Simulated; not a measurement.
# Tm2Cs2Cd2Se6, r2SCAN: a self-consistent calculation at fixed positions

Program: an electronic-structure code (development build), plane waves with its own PAW datasets. The cell is a known structure type with other elements put in, then strained and with its atoms displaced. It was generated, and needn't be a real material.

## Input

Lengths are in Å, energies in eV and positions fractional. Keys for the starting density, mixing and convergence are left out.

```yaml
crystal:
  lattice:
    - [4.21031, -0.033232, 0.011728]
    - [2.16689, -7.727583, 0.010316]
    - [-0.030577, 0.006249, -11.010234]
  atoms:
    - { symbol: Tm, position: [0.943542, 0.993123, 0.003965] }
    - { symbol: Tm, position: [0.956026, 0.019106, 0.488925] }
    - { symbol: Cs, position: [0.74375, 0.49897, 0.744133] }
    - { symbol: Cs, position: [0.190532, 0.460319, 0.250203] }
    - { symbol: Cd, position: [0.445934, 0.074348, 0.754481] }
    - { symbol: Cd, position: [0.511585, 0.925878, 0.252813] }
    - { symbol: Se, position: [0.440984, 0.228352, 0.943616] }
    - { symbol: Se, position: [0.608475, 0.751628, 0.462718] }
    - { symbol: Se, position: [0.602058, 0.809202, 0.034642] }
    - { symbol: Se, position: [0.312045, 0.249948, 0.528822] }
    - { symbol: Se, position: [0.072414, 0.893224, 0.727929] }
    - { symbol: Se, position: [0.910925, 0.126603, 0.234926] }
kpoints:
  mp_grid: { grid: [5, 3, 2], shift: [0.0, 0.0, 0.5] }
magnetization:
  spin_polarized: false
scf:
  occupations: { method: fermi_dirac }
  lower_state_search: standard
hamiltonian:
  pseudopotentials: { kind: paw }
  xc: r2scan
basis:
  ecutwfc: 500
```

## Result

- Free energy: -86636.1978 eV per cell, -7219.6832 eV per atom (its zero depends on the PAW datasets)
- Energy extrapolated to zero smearing: -86635.8649 eV per cell
- Valence electrons: 200
- k-points at the start of the run: 15
- Spin: not polarised

Electrons near each atom are the smooth valence density's integral over a sphere (radii in Å: Tm 1.40, Cs 1.40, Cd 1.40, Se 1.40). The spheres may overlap, only waves up to 11 Å⁻¹ are summed, and the values aren't ionic charges.

| Atom | Electrons |
|---|---|
| Tm 1 | 21.13 |
| Tm 2 | 20.79 |
| Cs 3 | 6.69 |
| Cs 4 | 6.70 |
| Cd 5 | 18.93 |
| Cd 6 | 18.83 |
| Se 7 | 15.23 |
| Se 8 | 15.00 |
| Se 9 | 15.32 |
| Se 10 | 15.09 |
| Se 11 | 15.20 |
| Se 12 | 15.22 |

Long-wave Fourier components of the smooth valence density, as its integral over the cell times exp(-iG·r), in electrons:

| h k l | d, Å | Re | Im |
|---|---|---|---|
| 0 0 1 | 11.010 | -1.43 | -0.93 |
| 0 1 0 | 7.710 | 91.0 | -5.82 |
| 0 1 -1 | 6.319 | -2.12 | 2.09 |
| 0 1 1 | 6.312 | 15.9 | -0.87 |
| 0 0 2 | 5.505 | 14.7 | 1.03 |
| 0 1 -2 | 4.483 | 0.88 | 4.06 |
| 0 1 2 | 4.478 | 9.04 | -0.15 |
| 1 1 0 | 4.078 | -10.4 | 4.17 |
| 1 0 0 | 4.045 | -9.32 | 7.87 |
| 0 2 0 | 3.855 | 17.7 | 4.52 |
| 1 1 -1 | 3.831 | 14.6 | 12.2 |
| 1 1 1 | 3.817 | -12.1 | 12.4 |
| 1 0 -1 | 3.803 | -25.1 | 11.7 |
| 1 0 1 | 3.791 | 9.77 | 6.84 |

This state isn't known to be the ground state.
